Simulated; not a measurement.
# Cu8Sn4Zn4S16, PBE +U: a self-consistent calculation at fixed positions

Program: an electronic-structure code (development build), plane waves with its own PAW datasets. The cell is a crystal's, with a point defect. It was generated, and needn't be a real material.

## Input

Lengths are in Å, energies in eV and positions fractional. Keys for the starting density, mixing and convergence are left out.

```yaml
crystal:
  lattice:
    - [-2.65153, 7.991461, 5.605603]
    - [8.02437, -2.525711, 5.43303]
    - [2.78013, 2.654311, -5.526902]
  atoms:
    - { symbol: Cu, position: [0.016541, 0.995271, 0.997888] }
    - { symbol: Cu, position: [0.988015, 0.496947, 0.468103] }
    - { symbol: Cu, position: [0.49635, 0.989539, 0.492036] }
    - { symbol: Cu, position: [0.518329, 0.524478, 0.959946] }
    - { symbol: Cu, position: [0.384163, 0.121769, 0.980162] }
    - { symbol: Sn, position: [0.368035, 0.628313, 0.515435] }
    - { symbol: Cu, position: [0.882981, 0.136938, 0.523921] }
    - { symbol: Cu, position: [0.885588, 0.599148, 0.9865] }
    - { symbol: Zn, position: [0.112979, 0.356973, 0.987497] }
    - { symbol: Zn, position: [0.134861, 0.870825, 0.550566] }
    - { symbol: Zn, position: [0.622208, 0.371595, 0.498085] }
    - { symbol: Zn, position: [0.646853, 0.872718, 0.011368] }
    - { symbol: Sn, position: [0.243377, 0.257261, 0.46509] }
    - { symbol: Sn, position: [0.233583, 0.747299, 0.996538] }
    - { symbol: Cu, position: [0.755151, 0.231505, 0.977521] }
    - { symbol: Sn, position: [0.745852, 0.739817, 0.47317] }
    - { symbol: S, position: [0.182134, 0.441204, 0.355787] }
    - { symbol: S, position: [0.176328, 0.955306, 0.891575] }
    - { symbol: S, position: [0.687255, 0.445558, 0.911616] }
    - { symbol: S, position: [0.706474, 0.951549, 0.402619] }
    - { symbol: S, position: [0.060756, 0.073228, 0.37622] }
    - { symbol: S, position: [0.063534, 0.551319, 0.847945] }
    - { symbol: S, position: [0.538748, 0.068739, 0.842048] }
    - { symbol: S, position: [0.562854, 0.575829, 0.378253] }
    - { symbol: S, position: [0.431004, 0.195096, 0.364718] }
    - { symbol: S, position: [0.431555, 0.671583, 0.852187] }
    - { symbol: S, position: [0.957531, 0.192733, 0.841108] }
    - { symbol: S, position: [0.934143, 0.689348, 0.330662] }
    - { symbol: S, position: [0.325068, 0.306176, 0.926877] }
    - { symbol: S, position: [0.327365, 0.811832, 0.399973] }
    - { symbol: S, position: [0.807568, 0.31929, 0.376281] }
    - { symbol: S, position: [0.795422, 0.779832, 0.862346] }
kpoints:
  mp_grid: { grid: [2, 2, 3], shift: [0.0, 0.0, 0.0] }
magnetization:
  spin_polarized: false
scf:
  occupations: { method: fermi_dirac }
  lower_state_search: "off"
hamiltonian:
  pseudopotentials: { kind: paw }
  xc: pbe
  hubbard:
    projectors: all-electron-ortho-atomic
    sites: [{ species: Cu, l: d, u_eff: 6.51 }]
basis:
  ecutwfc: 420
```

## Result

- Free energy: -104805.8680 eV per cell, -3275.1834 eV per atom (its zero depends on the PAW datasets)
- Energy extrapolated to zero smearing: -104805.7566 eV per cell
- Valence electrons: 352
- k-points at the start of the run: 8
- Spin: not polarised

Electrons near each atom are the smooth valence density's integral over a sphere (radii in Å: Cu 1.40, Sn 1.40, Zn 1.40, S 1.32). The spheres may overlap, only waves up to 11 Å⁻¹ are summed, and the values aren't ionic charges.

| Atom | Electrons |
|---|---|
| Cu 1 | 18.86 |
| Cu 2 | 18.72 |
| Cu 3 | 18.79 |
| Cu 4 | 19.21 |
| Cu 5 | 19.16 |
| Sn 6 | 12.85 |
| Cu 7 | 19.09 |
| Cu 8 | 18.94 |
| Zn 9 | 11.78 |
| Zn 10 | 11.30 |
| Zn 11 | 11.32 |
| Zn 12 | 11.23 |
| Sn 13 | 12.55 |
| Sn 14 | 12.40 |
| Cu 15 | 18.41 |
| Sn 16 | 12.60 |
| S 17 | 5.66 |
| S 18 | 5.76 |
| S 19 | 5.54 |
| S 20 | 5.45 |
| S 21 | 5.41 |
| S 22 | 5.49 |
| S 23 | 5.49 |
| S 24 | 5.59 |
| S 25 | 5.49 |
| S 26 | 5.91 |
| S 27 | 5.77 |
| S 28 | 5.47 |
| S 29 | 5.39 |
| S 30 | 5.64 |
| S 31 | 5.37 |
| S 32 | 5.43 |

Eigenvalues of the Hubbard occupation matrices (for one spin):

- Cu 1 3d: 0.97 0.98 0.99 0.99 0.99
- Cu 2 3d: 0.98 0.99 0.99 0.99 0.99
- Cu 3 3d: 0.98 0.98 0.99 0.99 0.99
- Cu 4 3d: 0.97 0.97 0.98 0.99 0.99
- Cu 5 3d: 0.97 0.98 0.99 0.99 0.99
- Cu 7 3d: 0.97 0.98 0.98 0.99 0.99
- Cu 8 3d: 0.98 0.98 0.98 0.99 0.99
- Cu 15 3d: 0.97 0.99 0.99 0.99 0.99

Long-wave Fourier components of the smooth valence density, as its integral over the cell times exp(-iG·r), in electrons:

| h k l | d, Å | Re | Im |
|---|---|---|---|
| 1 0 0 | 9.644 | 7.93 | 10.1 |
| 0 1 0 | 9.637 | 0.95 | -9.93 |
| 1 -1 0 | 7.491 | -8.75 | -5.82 |
| 0 0 1 | 6.307 | 12.1 | 9.60 |
| 1 1 0 | 6.297 | -2.45 | -13.3 |
| 1 0 -1 | 6.134 | 0.17 | 4.96 |
| 0 1 -1 | 6.013 | -3.64 | -5.42 |
| 1 1 -1 | 5.522 | 9.43 | -17.2 |
| 1 -1 -1 | 4.885 | 19.5 | -25.8 |
| 2 0 0 | 4.822 | 21.7 | 15.8 |
| 0 2 0 | 4.819 | 17.3 | -30.1 |
| 1 -1 1 | 4.766 | 20.6 | -26.6 |
| 0 1 1 | 4.759 | -2.98 | 0.85 |
| 1 0 1 | 4.704 | 0.02 | -1.62 |

This state isn't known to be the ground state.
